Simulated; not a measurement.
# Ba2Cl4, a composed functional: a self-consistent calculation at fixed positions

Program: an electronic-structure code (development build), plane waves with its own PAW datasets. The cell is strained, with displaced atoms. It was generated, and needn't be a real material. It carries a charge of -1 e.

## Input

Lengths are in Å, energies in eV and positions fractional. Keys for the starting density, mixing and convergence are left out.

```yaml
crystal:
  lattice:
    - [-3.551501, -0.152784, 3.781832]
    - [3.498716, -0.021324, 3.729047]
    - [0.13146, 7.032074, -0.174107]
  atoms:
    - { symbol: Ba, position: [0.010843, 0.005638, 0.01936] }
    - { symbol: Ba, position: [0.471918, 0.553584, 0.483711] }
    - { symbol: Cl, position: [0.052614, 0.559393, 0.264236] }
    - { symbol: Cl, position: [0.48899, 0.013306, 0.786641] }
    - { symbol: Cl, position: [0.973352, 0.539232, 0.771037] }
    - { symbol: Cl, position: [0.53312, 0.983848, 0.277568] }
kpoints:
  mp_grid: { grid: [2, 3, 2], shift: [0, 0, 0] }
magnetization:
  spin_polarized: false
scf:
  occupations: { method: cold, width: 0.0808 }
hamiltonian:
  pseudopotentials: { kind: paw }
  xc:
    exchange: pbe
    correlation: pbe
    exx: { coeff: 0.119, omega: 0.188 }
total_charge: -1
basis:
  ecutwfc: 420
```

## Result

The hybrid ran on the mesh above. Its free energy and density were then corrected to a 4×4×3 mesh, by adding the change that a PBE run showed between the two meshes.

- Free energy: -16228.6162 eV per cell, -2704.7694 eV per atom (its zero depends on the PAW datasets)
- Valence electrons: 49
- k-points at the start of the run: 8
- Spin: not polarised

Electrons near each atom are the smooth valence density's integral over a sphere (radii in Å: Ba 1.40, Cl 1.28). The spheres may overlap, only waves up to 11 Å⁻¹ are summed, and the values aren't ionic charges.

| Atom | Electrons |
|---|---|
| Ba 1 | 7.44 |
| Ba 2 | 7.51 |
| Cl 3 | 6.38 |
| Cl 4 | 6.29 |
| Cl 5 | 6.29 |
| Cl 6 | 6.34 |

Long-wave Fourier components of the smooth valence density, as the integral over the cell of the density times exp(-iG·r), in electrons:

| h k l | d, Å | Re | Im |
|---|---|---|---|
| 0 0 1 | 7.023 | 0.59 | -1.79 |
| 1 0 0 | 5.171 | -0.15 | -1.75 |
| 0 1 0 | 5.103 | 0.91 | 5.46 |
| 1 0 -1 | 4.288 | 12.2 | 0.58 |
| 0 1 -1 | 4.139 | 8.76 | -1.79 |
| 0 1 1 | 4.117 | 12.0 | -2.48 |
| 1 0 1 | 4.050 | 9.05 | 0.62 |
| 1 1 0 | 3.752 | -7.66 | 2.61 |
| 1 -1 0 | 3.523 | -8.34 | 0.78 |
| 0 0 2 | 3.511 | -7.67 | 5.14 |
| 1 1 -1 | 3.377 | -3.12 | 1.89 |
| 1 1 1 | 3.246 | 2.02 | -1.80 |
| 1 -1 -1 | 3.196 | -3.24 | -1.99 |
| 1 -1 1 | 3.103 | 3.29 | -2.97 |

This state isn't known to be the ground state.
